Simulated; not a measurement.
# PBO4ZrPt3, r2SCAN: a self-consistent calculation at fixed positions

Program: an electronic-structure code (development build), plane waves with its own PAW datasets. The cell is a stack of two films. It was generated, and needn't be a real material.

## Input

Lengths are in Å, energies in eV and positions fractional. Keys for the starting density, mixing and convergence are left out.

```yaml
crystal:
  lattice:
    - [4.189171, 0.018715, -0.054453]
    - [0.018715, 4.13821, -0.037635]
    - [-0.105196, -0.072706, 7.944922]
  atoms:
    - { symbol: P, position: [0.72661, 0.89081, 0.059992] }
    - { symbol: B, position: [0.702383, 0.38888, 0.288087] }
    - { symbol: O, position: [0.458864, 0.525763, 0.386771] }
    - { symbol: O, position: [0.563349, 0.141344, 0.170011] }
    - { symbol: O, position: [0.927661, 0.272072, 0.396992] }
    - { symbol: O, position: [0.85703, 0.634518, 0.181744] }
    - { symbol: Zr, position: [0.498925, 0.643177, 0.825491] }
    - { symbol: Pt, position: [0.026932, 0.636163, 0.581982] }
    - { symbol: Pt, position: [0.028448, 0.143066, 0.816192] }
    - { symbol: Pt, position: [0.518629, 0.144885, 0.595573] }
kpoints:
  mp_grid: { grid: [4, 4, 3], shift: [0.5, 0.0, 0.0] }
magnetization:
  spin_polarized: false
scf:
  occupations: { method: fermi_dirac, width: 0.0587 }
  lower_state_search: "off"
hamiltonian:
  pseudopotentials: { kind: paw }
  xc: r2scan
basis:
  ecutwfc: 500
```

## Result

- Free energy: -44993.9276 eV per cell, -4499.3928 eV per atom (its zero depends on the PAW datasets)
- Energy extrapolated to zero smearing: -44993.8906 eV per cell
- Valence electrons: 98
- k-points at the start of the run: 24
- Spin: not polarised

Electrons near each atom are the smooth valence density's integral over a sphere (radii in Å: P 1.39, B 1.15, O 0.95, Zr 1.40, Pt 1.40). The spheres may overlap, only waves up to 11 Å⁻¹ are summed, and the values aren't ionic charges.

| Atom | Electrons |
|---|---|
| P 1 | 7.44 |
| B 2 | 5.54 |
| O 3 | 5.77 |
| O 4 | 6.04 |
| O 5 | 5.83 |
| O 6 | 6.01 |
| Zr 7 | 10.19 |
| Pt 8 | 16.89 |
| Pt 9 | 17.07 |
| Pt 10 | 16.91 |

Long-wave Fourier components of the smooth valence density, as its integral over the cell times exp(-iG·r), in electrons:

| h k l | d, Å | Re | Im |
|---|---|---|---|
| 0 0 1 | 7.942 | -17.1 | 20.6 |
| 1 0 0 | 4.188 | 2.49 | 8.13 |
| 0 1 0 | 4.138 | -2.11 | -8.69 |
| 0 0 2 | 3.971 | -5.64 | -6.85 |
| 1 0 -1 | 3.745 | -9.97 | -2.95 |
| 0 1 -1 | 3.697 | 6.28 | -4.92 |
| 1 0 1 | 3.665 | 10.4 | 9.55 |
| 0 1 1 | 3.643 | 10.5 | 11.0 |
| 1 1 0 | 2.956 | -2.66 | 4.85 |
| 1 -1 0 | 2.931 | -5.26 | -3.35 |
| 1 0 -2 | 2.920 | -5.99 | -6.54 |
| 0 1 -2 | 2.891 | -7.71 | 8.09 |
| 1 0 2 | 2.845 | 3.50 | 3.20 |
| 0 1 2 | 2.840 | 3.28 | 0.03 |

This state isn't known to be the ground state.
